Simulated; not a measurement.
# Pt2Sn2, r2SCAN: a self-consistent calculation at fixed positions

Program: an electronic-structure code (development build), plane waves with its own PAW datasets. The cell is strained, with displaced atoms. It was generated, and needn't be a real material.

## Input

Lengths are in Å, energies in eV and positions fractional. Keys for the starting density, mixing and convergence are left out.

```yaml
crystal:
  lattice:
    - [4.282371, -0.031452, 0.108317]
    - [-2.168423, 3.63649, 0.061826]
    - [0.143682, 0.177654, 5.414576]
  atoms:
    - { symbol: Pt, position: [0.135095, 0.08691, 0.014423] }
    - { symbol: Pt, position: [0.959428, 0.006524, 0.536965] }
    - { symbol: Sn, position: [0.469829, 0.684676, 0.270609] }
    - { symbol: Sn, position: [0.665062, 0.295562, 0.789915] }
kpoints:
  mp_grid: { grid: [5, 5, 4], shift: [0.0, 0.0, 0.5] }
magnetization:
  spin_polarized: false
scf:
  occupations: { method: fermi_dirac, width: 0.0321 }
hamiltonian:
  pseudopotentials: { kind: paw }
  xc: r2scan
basis:
  ecutwfc: 500
```

## Result

- Free energy: -37151.1663 eV per cell, -9287.7916 eV per atom (its zero depends on the PAW datasets)
- Energy extrapolated to zero smearing: -37151.1629 eV per cell
- Valence electrons: 64
- k-points at the start of the run: 50
- Spin: not polarised

Electrons near each atom are the smooth valence density's integral over a sphere (radii in Å: Pt 1.40, Sn 1.40). The spheres may overlap, only waves up to 11 Å⁻¹ are summed, and the values aren't ionic charges.

| Atom | Electrons |
|---|---|
| Pt 1 | 17.36 |
| Pt 2 | 17.21 |
| Sn 3 | 12.40 |
| Sn 4 | 12.61 |

Long-wave Fourier components of the smooth valence density, as its integral over the cell times exp(-iG·r), in electrons:

| h k l | d, Å | Re | Im |
|---|---|---|---|
| 0 0 1 | 5.401 | 1.71 | 1.89 |
| 1 -1 0 | 3.710 | 20.1 | 2.29 |
| 1 0 0 | 3.654 | 6.62 | 0.00 |
| 0 1 0 | 3.615 | 17.0 | -7.49 |
| 1 0 1 | 3.142 | -13.3 | -3.52 |
| 0 1 1 | 3.099 | 13.4 | -5.66 |
| 1 -1 1 | 3.075 | 11.4 | -14.9 |
| 1 -1 -1 | 3.041 | -14.1 | -3.31 |
| 1 0 -1 | 2.922 | 6.36 | -14.3 |
| 0 1 -1 | 2.917 | -15.6 | -10.5 |
| 0 0 2 | 2.700 | 4.78 | -0.68 |
| 1 0 2 | 2.257 | 17.8 | -14.8 |
| 0 1 2 | 2.235 | 17.6 | -10.4 |
| 1 -1 2 | 2.196 | 16.8 | -8.03 |

This state isn't known to be the ground state.
